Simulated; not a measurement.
# Na2MgC2O6, a composed functional: a self-consistent calculation at fixed positions

Program: an electronic-structure code (development build), plane waves with its own PAW datasets. The cell matches entry 9000298 of the Crystallography Open Database, at 0.982 times its volume per atom.

## Input

Lengths are in Å, energies in eV and positions fractional. Keys for the starting density, mixing and convergence are left out.

```yaml
crystal:
  lattice:
    - [4.911999, 0.0, 0.0]
    - [-2.455999, 4.253918, 0.0]
    - [-2.455999, 1.417969, 5.435471]
  atoms:
    - { symbol: Na, position: [0.196, 0.804, 0.588] }
    - { symbol: Na, position: [0.804, 0.196, 0.412] }
    - { symbol: Mg, position: [0.0, 0.0, 0.0] }
    - { symbol: C, position: [0.41, 0.59, 0.23] }
    - { symbol: C, position: [0.59, 0.41, 0.77] }
    - { symbol: O, position: [0.703, 0.682, 0.23] }
    - { symbol: O, position: [0.318, 0.791, 0.23] }
    - { symbol: O, position: [0.209, 0.297, 0.23] }
    - { symbol: O, position: [0.297, 0.318, 0.77] }
    - { symbol: O, position: [0.682, 0.209, 0.77] }
    - { symbol: O, position: [0.791, 0.703, 0.77] }
kpoints:
  mp_grid: { grid: [5, 5, 4], shift: [0.5, 0.5, 0.5] }
magnetization:
  spin_polarized: false
scf:
  occupations: { method: fermi_dirac, width: 0.0564 }
  lower_state_search: "off"
hamiltonian:
  pseudopotentials: { kind: paw }
  xc: { exchange: rpbe, correlation: pbe }
basis:
  ecutwfc: 420
```

## Result

- Free energy: -8829.8866 eV per cell, -802.7170 eV per atom (its zero depends on the PAW datasets)
- Energy extrapolated to zero smearing: -8829.8866 eV per cell
- Valence electrons: 72
- k-points at the start of the run: 50
- Spin: not polarised

Electrons near each atom are the smooth valence density's integral over a sphere (radii in Å: Na 1.40, Mg 1.40, C 1.06, O 0.95). The spheres may overlap, only waves up to 11 Å⁻¹ are summed, and the values aren't ionic charges.

| Atom | Electrons |
|---|---|
| Na 1 | 8.34 |
| Na 2 | 8.34 |
| Mg 3 | 9.75 |
| C 4 | 6.12 |
| C 5 | 6.12 |
| O 6 | 6.04 |
| O 7 | 6.04 |
| O 8 | 6.04 |
| O 9 | 6.04 |
| O 10 | 6.04 |
| O 11 | 6.04 |

Long-wave Fourier components of the smooth valence density, as its integral over the cell times exp(-iG·r), in electrons:

| h k l | d, Å | Re | Im |
|---|---|---|---|
| 0 0 1 | 5.436 | 0.13 | 0.00 |
| 1 0 0 | 4.116 | 3.78 | 0.00 |
| 0 1 0 | 4.116 | 3.78 | 0.00 |
| 1 -1 -1 | 4.116 | 3.78 | 0.00 |
| 0 1 1 | 3.771 | 7.25 | 0.00 |
| 1 0 -1 | 3.771 | 7.25 | 0.00 |
| 1 -1 0 | 3.771 | 7.25 | 0.00 |
| 0 1 -1 | 2.943 | -1.28 | 0.00 |
| 1 0 1 | 2.943 | -1.28 | 0.00 |
| 1 -1 -2 | 2.943 | -1.28 | 0.00 |
| 0 0 2 | 2.718 | -15.7 | 0.00 |
| 1 0 -2 | 2.588 | 27.6 | 0.00 |
| 1 -1 1 | 2.588 | 27.6 | 0.00 |
| 0 1 2 | 2.588 | 27.6 | 0.00 |

This state isn't known to be the ground state.
